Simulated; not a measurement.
# Al2Y2F8, a composed functional: a self-consistent calculation at fixed positions

Program: an electronic-structure code (development build), plane waves with its own PAW datasets. The cell is a known structure type with other elements put in, at an estimated volume. It was generated, and needn't be a real material.

## Input

Lengths are in Å, energies in eV and positions fractional. Keys for the starting density, mixing and convergence are left out.

```yaml
crystal:
  lattice:
    - [3.747363, 0.0, 0.0]
    - [1.873682, -7.752666, 0.0]
    - [0.0, 0.0, -5.458283]
  atoms:
    - { symbol: Al, position: [0.5836, 0.8328, 0.75] }
    - { symbol: Al, position: [0.4164, 0.1672, 0.25] }
    - { symbol: "Y", position: [0.1917, 0.6166, 0.25] }
    - { symbol: "Y", position: [0.8083, 0.3834, 0.75] }
    - { symbol: F, position: [0.6691, 0.6618, 0.9885] }
    - { symbol: F, position: [0.3309, 0.3382, 0.4885] }
    - { symbol: F, position: [0.3309, 0.3382, 0.0115] }
    - { symbol: F, position: [0.6691, 0.6618, 0.5115] }
    - { symbol: F, position: [0.082, 0.836, 0.75] }
    - { symbol: F, position: [0.918, 0.164, 0.25] }
    - { symbol: F, position: [0.5, 0.0, 0.0] }
    - { symbol: F, position: [0.5, 0.0, 0.5] }
kpoints:
  mp_grid: { grid: [5, 3, 4], shift: [0.5, 0.5, 0.5] }
magnetization:
  spin_polarized: false
scf:
  occupations: { method: fermi_dirac }
  lower_state_search: "off"
hamiltonian:
  pseudopotentials: { kind: paw }
  xc: { exchange: b88, correlation: none }
total_charge: -1
basis:
  ecutwfc: 420
```

## Result

- Free energy: -15079.5653 eV per cell, -1256.6304 eV per atom (its zero depends on the PAW datasets)
- Energy extrapolated to zero smearing: -15079.5002 eV per cell
- Valence electrons: 85
- k-points at the start of the run: 16
- Spin: not polarised

Electrons near each atom are the smooth valence density's integral over a sphere (radii in Å: Al 1.40, Y 1.40, F 0.96). The spheres may overlap, only waves up to 11 Å⁻¹ are summed, and the values aren't ionic charges.

| Atom | Electrons |
|---|---|
| Al 1 | 3.74 |
| Al 2 | 3.74 |
| Y 3 | 9.05 |
| Y 4 | 9.05 |
| F 5 | 6.81 |
| F 6 | 6.81 |
| F 7 | 6.81 |
| F 8 | 6.81 |
| F 9 | 6.81 |
| F 10 | 6.81 |
| F 11 | 6.80 |
| F 12 | 6.80 |

Long-wave Fourier components of the smooth valence density, as its integral over the cell times exp(-iG·r), in electrons:

| h k l | d, Å | Re | Im |
|---|---|---|---|
| 0 1 0 | 7.753 | -5.84 | 0.00 |
| 0 1 1 | 4.463 | -4.33 | 0.00 |
| 0 1 -1 | 4.463 | 4.33 | 0.00 |
| 0 2 0 | 3.876 | -3.48 | 0.00 |
| 1 0 0 | 3.643 | -9.62 | 0.00 |
| 1 1 0 | 3.643 | -9.62 | 0.00 |
| 0 2 1 | 3.160 | -20.0 | 0.00 |
| 0 2 -1 | 3.160 | 20.0 | 0.00 |
| 1 2 0 | 3.034 | 1.52 | 0.00 |
| 1 -1 0 | 3.034 | 1.52 | 0.00 |
| 1 0 1 | 3.030 | -6.19 | 0.00 |
| 1 0 -1 | 3.030 | 6.19 | 0.00 |
| 1 1 1 | 3.030 | 6.19 | 0.00 |
| 1 1 -1 | 3.030 | -6.19 | 0.00 |

This state isn't known to be the ground state.
